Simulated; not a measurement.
# Cs4Si2P4, PBE: a self-consistent calculation at fixed positions

Program: an electronic-structure code (development build), plane waves with its own PAW datasets. The cell is strained, with displaced atoms. It was generated, and needn't be a real material.

## Input

Lengths are in Å, energies in eV and positions fractional. Keys for the starting density, mixing and convergence are left out.

```yaml
crystal:
  lattice:
    - [0.011351, 0.11612, 6.130942]
    - [7.076266, -3.485151, 3.008488]
    - [7.087537, 3.52798, -2.982607]
  atoms:
    - { symbol: Cs, position: [0.352117, 0.014632, 0.691617] }
    - { symbol: Cs, position: [0.649383, 0.995565, 0.292076] }
    - { symbol: Cs, position: [0.14871, 0.691799, 0.034938] }
    - { symbol: Cs, position: [0.849521, 0.312162, 0.982506] }
    - { symbol: Si, position: [0.219502, 0.545096, 0.43574] }
    - { symbol: Si, position: [0.775482, 0.482614, 0.539797] }
    - { symbol: P, position: [0.40098, 0.709064, 0.438911] }
    - { symbol: P, position: [0.638336, 0.278517, 0.523468] }
    - { symbol: P, position: [0.115132, 0.471381, 0.720516] }
    - { symbol: P, position: [0.888727, 0.536365, 0.274304] }
kpoints:
  mp_grid: { grid: [4, 3, 3], shift: [0.5, 0.5, 0.0] }
magnetization:
  spin_polarized: false
scf:
  occupations: { method: fermi_dirac }
  lower_state_search: "off"
hamiltonian:
  pseudopotentials: { kind: paw }
  xc: pbe
basis:
  ecutwfc: 420
```

## Result

- Free energy: -26979.1610 eV per cell, -2697.9161 eV per atom (its zero depends on the PAW datasets)
- Energy extrapolated to zero smearing: -26979.1607 eV per cell
- Valence electrons: 64
- k-points at the start of the run: 18
- Spin: not polarised

Electrons near each atom are the smooth valence density's integral over a sphere (radii in Å: Cs 1.40, Si 1.40, P 1.39). The spheres may overlap, only waves up to 11 Å⁻¹ are summed, and the values aren't ionic charges.

| Atom | Electrons |
|---|---|
| Cs 1 | 6.70 |
| Cs 2 | 6.71 |
| Cs 3 | 6.75 |
| Cs 4 | 6.71 |
| Si 5 | 3.98 |
| Si 6 | 4.25 |
| P 7 | 5.09 |
| P 8 | 4.66 |
| P 9 | 4.67 |
| P 10 | 4.72 |

Long-wave Fourier components of the smooth valence density, as its integral over the cell times exp(-iG·r), in electrons:

| h k l | d, Å | Re | Im |
|---|---|---|---|
| 0 1 1 | 7.082 | 6.79 | 0.74 |
| 0 0 1 | 6.381 | -5.87 | -2.31 |
| 0 1 0 | 6.350 | -7.30 | 0.26 |
| 1 1 0 | 5.631 | -1.76 | 0.00 |
| 1 0 -1 | 5.617 | 3.24 | -0.65 |
| 1 0 0 | 4.737 | 0.95 | 0.66 |
| 1 1 -1 | 4.560 | -3.05 | 1.58 |
| 1 1 1 | 3.950 | 8.07 | -0.34 |
| 0 1 2 | 3.947 | -10.3 | -1.69 |
| 1 -1 -1 | 3.925 | -7.28 | -0.94 |
| 0 2 1 | 3.925 | -11.8 | 1.93 |
| 1 0 -2 | 3.836 | 5.92 | 2.18 |
| 1 2 0 | 3.832 | -7.84 | 0.25 |
| 1 2 1 | 3.746 | -0.65 | 0.38 |

This state isn't known to be the ground state.
